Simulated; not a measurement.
# Se2, PBE: a self-consistent calculation at fixed positions

Program: an electronic-structure code (development build), plane waves with its own PAW datasets. The system is an isolated atom, molecule or cluster in a periodic box.

## Input

Lengths are in Å, energies in eV and positions fractional. Keys for the starting density, mixing and convergence are left out.

```yaml
crystal:
  lattice:
    - [6.946223, 0.0, 0.0]
    - [0.0, 8.435627, 0.0]
    - [0.0, 0.0, 12.676011]
  atoms:
    - { symbol: Se, position: [0.448797, 0.749676, 0.713723] }
    - { symbol: Se, position: [0.406779, 0.691894, 0.953778] }
kpoints:
  mp_grid: { grid: [1, 1, 1], shift: [0.0, 0.0, 0.0] }
magnetization:
  spin_polarized: false
scf:
  occupations: { method: fermi_dirac }
  lower_state_search: "off"
hamiltonian:
  pseudopotentials: { kind: paw }
  xc: pbe
basis:
  ecutwfc: 420
```

## Result

- Free energy: -10934.0301 eV per cell, -5467.0151 eV per atom (its zero depends on the PAW datasets)
- Energy extrapolated to zero smearing: -10933.8881 eV per cell
- Valence electrons: 32
- k-points at the start of the run: 1
- Spin: not polarised

Electrons near each atom are the smooth valence density's integral over a sphere (radii in Å: Se 1.40). The spheres may overlap, only waves up to 11 Å⁻¹ are summed, and the values aren't ionic charges.

| Atom | Electrons |
|---|---|
| Se 1 | 14.44 |
| Se 2 | 14.44 |

Long-wave Fourier components of the smooth valence density, as its integral over the cell times exp(-iG·r), in electrons:

| h k l | d, Å | Re | Im |
|---|---|---|---|
| 0 0 1 | 12.676 | 11.4 | 19.7 |
| 0 1 0 | 8.436 | -5.40 | 29.1 |
| 0 1 1 | 7.023 | -23.2 | 8.28 |
| 0 1 -1 | 7.023 | 13.3 | 11.4 |
| 1 0 0 | 6.946 | -26.0 | -12.7 |
| 0 0 2 | 6.338 | -0.97 | 1.70 |
| 1 0 1 | 6.092 | -1.68 | -23.2 |
| 1 0 -1 | 6.092 | -15.1 | 10.1 |
| 1 1 0 | 5.362 | 15.6 | -21.1 |
| 1 -1 0 | 5.362 | -7.36 | 26.6 |
| 0 1 2 | 5.067 | -5.12 | -4.33 |
| 0 1 -2 | 5.067 | -2.94 | 1.02 |
| 1 1 1 | 4.939 | 24.3 | 2.71 |
| 1 1 -1 | 4.939 | -5.20 | -12.0 |

This state isn't known to be the ground state.
